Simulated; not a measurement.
# Fe2C2O6, PBE +U: a self-consistent calculation at fixed positions

Program: an electronic-structure code (development build), plane waves with its own PAW datasets. The cell matches entry 9016082 of the Crystallography Open Database, at 0.967 times its volume per atom.

## Input

Lengths are in Å, energies in eV and positions fractional. Keys for the starting density, mixing and convergence are left out.

```yaml
crystal:
  lattice:
    - [2.29928906, 1.32749577, 4.98426531]
    - [-2.29928906, 1.32749577, 4.98426531]
    - [0.0, -2.65499155, 4.98426531]
  atoms:
    - { symbol: Fe, position: [0.0, 0.0, 0.0], spin: 4.0 }
    - { symbol: Fe, position: [0.5, 0.5, 0.5], spin: -4.0 }
    - { symbol: C, position: [0.25, 0.25, 0.25] }
    - { symbol: C, position: [0.75, 0.75, 0.75] }
    - { symbol: O, position: [0.525, 0.975, 0.25] }
    - { symbol: O, position: [0.25, 0.525, 0.975] }
    - { symbol: O, position: [0.975, 0.25, 0.525] }
    - { symbol: O, position: [0.475, 0.025, 0.75] }
    - { symbol: O, position: [0.75, 0.475, 0.025] }
    - { symbol: O, position: [0.025, 0.75, 0.475] }
kpoints:
  mp_grid: { grid: [5, 5, 5], shift: [0.5, 0.5, 0.5] }
magnetization:
  spin_polarized: true
scf:
  occupations: { method: fermi_dirac }
hamiltonian:
  pseudopotentials: { kind: paw }
  xc: pbe
  hubbard:
    projectors: all-electron-ortho-atomic
    sites: [{ species: Fe, l: d, u_eff: 1.27 }]
basis:
  ecutwfc: 420
```

## Result

- Free energy: -12863.4697 eV per cell, -1286.3470 eV per atom (its zero depends on the PAW datasets)
- Energy extrapolated to zero smearing: -12863.4684 eV per cell
- Valence electrons: 76
- k-points at the start of the run: 63 (the crystal's symmetry wasn't imposed)
- Spin: collinear
- Total spin moment of the cell: about 0.0 μB

Electrons near each atom are the smooth valence density's integral over a sphere (radii in Å: Fe 1.40, C 1.06, O 0.95). The spheres may overlap, only waves up to 11 Å⁻¹ are summed, and the values aren't ionic charges. The spin moments are the program's own, from other spheres that don't overlap.

| Atom | Electrons | Spin moment, μB |
|---|---|---|
| Fe 1 | 15.50 | 3.36 |
| Fe 2 | 15.50 | -3.36 |
| C 3 | 6.24 | 0.00 |
| C 4 | 6.24 | 0.00 |
| O 5 | 6.04 | 0.00 |
| O 6 | 6.04 | 0.00 |
| O 7 | 6.04 | 0.00 |
| O 8 | 6.04 | 0.00 |
| O 9 | 6.04 | 0.00 |
| O 10 | 6.04 | 0.00 |

Long-wave Fourier components of the smooth valence density, as its integral over the cell times exp(-iG·r), in electrons:

| h k l | d, Å | Re | Im |
|---|---|---|---|
| 0 0 1 | 3.848 | -0.03 | 0.00 |
| 0 1 0 | 3.848 | 0.03 | 0.00 |
| 1 1 0 | 3.515 | 13.1 | 0.00 |
| 0 1 1 | 3.515 | 13.1 | 0.00 |
| 1 0 1 | 3.515 | 13.1 | 0.00 |
| 1 1 2 | 2.726 | 30.8 | 0.00 |
| 1 2 1 | 2.726 | 30.8 | 0.00 |
| 2 1 1 | 2.726 | 30.8 | 0.00 |
| 2 2 2 | 2.492 | -6.27 | 0.00 |
| 2 2 1 | 2.391 | 0.17 | 0.00 |
| 2 1 2 | 2.391 | -0.17 | 0.00 |
| 0 1 -1 | 2.299 | 12.7 | 0.00 |
| 1 0 -1 | 2.299 | 12.7 | 0.00 |
| 1 -1 0 | 2.299 | 12.7 | 0.00 |

This state isn't known to be the ground state.
